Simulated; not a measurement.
# CoHf, r2SCAN: a self-consistent calculation at fixed positions

Program: an electronic-structure code (development build), plane waves with its own PAW datasets. The cell is a known structure type with other elements put in, at an estimated volume. It was generated, and needn't be a real material.

## Input

Lengths are in Å, energies in eV and positions fractional. Keys for the starting density, mixing and convergence are left out.

```yaml
crystal:
  lattice:
    - [3.303645, 0.0, 0.0]
    - [0.0, 3.303645, 0.0]
    - [0.0, 0.0, 3.303645]
  atoms:
    - { symbol: Co, position: [0.0, 0.0, 0.0] }
    - { symbol: Hf, position: [0.5, 0.5, 0.5] }
kpoints:
  mp_grid: { grid: [5, 5, 5], shift: [0.5, 0.5, 0.5] }
magnetization:
  spin_polarized: false
scf:
  occupations: { method: fermi_dirac }
  lower_state_search: "off"
hamiltonian:
  pseudopotentials: { kind: paw }
  xc: r2scan
basis:
  ecutwfc: 500
```

## Result

- Free energy: -20864.7458 eV per cell, -10432.3729 eV per atom (its zero depends on the PAW datasets)
- Energy extrapolated to zero smearing: -20864.7122 eV per cell
- Valence electrons: 43
- k-points at the start of the run: 10
- Spin: not polarised

Electrons near each atom are the smooth valence density's integral over a sphere (radii in Å: Co 1.39, Hf 1.40). The spheres may overlap, only waves up to 11 Å⁻¹ are summed, and the values aren't ionic charges.

| Atom | Electrons |
|---|---|
| Co 1 | 16.55 |
| Hf 2 | 23.72 |

Long-wave Fourier components of the smooth valence density, as its integral over the cell times exp(-iG·r), in electrons:

| h k l | d, Å | Re | Im |
|---|---|---|---|
| 0 0 1 | 3.304 | -5.13 | 0.00 |
| 0 1 0 | 3.304 | -5.13 | 0.00 |
| 1 0 0 | 3.304 | -5.13 | 0.00 |
| 0 1 1 | 2.336 | 25.0 | 0.00 |
| 0 1 -1 | 2.336 | 25.0 | 0.00 |
| 1 0 1 | 2.336 | 25.0 | 0.00 |
| 1 0 -1 | 2.336 | 25.0 | 0.00 |
| 1 1 0 | 2.336 | 25.0 | 0.00 |
| 1 -1 0 | 2.336 | 25.0 | 0.00 |
| 1 1 1 | 1.907 | -2.43 | 0.00 |
| 1 1 -1 | 1.907 | -2.43 | 0.00 |
| 1 -1 1 | 1.907 | -2.43 | 0.00 |
| 1 -1 -1 | 1.907 | -2.43 | 0.00 |
| 0 0 2 | 1.652 | 17.3 | 0.00 |

This state isn't known to be the ground state.
